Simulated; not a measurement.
# TeSm, PBE: a self-consistent calculation at fixed positions

Program: an electronic-structure code (development build), plane waves with its own PAW datasets. The system is an isolated atom, molecule or cluster in a periodic box.

## Input

Lengths are in Å, energies in eV and positions fractional. Keys for the starting density, mixing and convergence are left out.

```yaml
crystal:
  lattice:
    - [14.535907, 0.0, 0.0]
    - [0.0, 11.026995, 0.0]
    - [0.0, 0.0, 12.297178]
  atoms:
    - { symbol: Te, position: [0.83126, 0.684558, 0.818021] }
    - { symbol: Sm, position: [0.08727, 0.882575, 0.787056] }
kpoints:
  mp_grid: { grid: [1, 1, 1], shift: [0.0, 0.0, 0.0] }
magnetization:
  spin_polarized: false
scf:
  occupations: { method: gaussian, width: 0.0398 }
  lower_state_search: "off"
hamiltonian:
  pseudopotentials: { kind: paw }
  xc: pbe
basis:
  ecutwfc: 420
```

## Result

- Free energy: -15215.0665 eV per cell, -7607.5333 eV per atom (its zero depends on the PAW datasets)
- Energy extrapolated to zero smearing: -15215.0415 eV per cell
- Valence electrons: 32
- k-points at the start of the run: 1
- Spin: not polarised

Electrons near each atom are the smooth valence density's integral over a sphere (radii in Å: Te 1.40, Sm 1.40). The spheres may overlap, only waves up to 11 Å⁻¹ are summed, and the values aren't ionic charges.

| Atom | Electrons |
|---|---|
| Te 1 | 13.89 |
| Sm 2 | 13.59 |

Long-wave Fourier components of the smooth valence density, as its integral over the cell times exp(-iG·r), in electrons:

| h k l | d, Å | Re | Im |
|---|---|---|---|
| 1 0 0 | 14.536 | 20.6 | 6.15 |
| 0 0 1 | 12.297 | 9.95 | 28.8 |
| 0 1 0 | 11.027 | 4.59 | 24.2 |
| 1 0 1 | 9.388 | 1.07 | 22.6 |
| 1 0 -1 | 9.388 | 10.8 | -14.9 |
| 1 1 0 | 8.785 | -1.24 | 4.29 |
| 1 -1 0 | 8.785 | 13.1 | -25.7 |
| 0 1 1 | 8.210 | -21.8 | 12.5 |
| 0 1 -1 | 8.210 | 21.6 | 3.20 |
| 2 0 0 | 7.268 | -1.33 | 0.42 |
| 1 1 1 | 7.148 | -6.82 | 1.03 |
| 1 1 -1 | 7.148 | 0.97 | 1.46 |
| 1 -1 1 | 7.148 | 27.8 | 3.88 |
| 1 -1 -1 | 7.148 | -18.8 | -19.5 |

A later search on this cell and these settings reached a state 2.0 meV per atom lower, so the state above isn't the ground state.
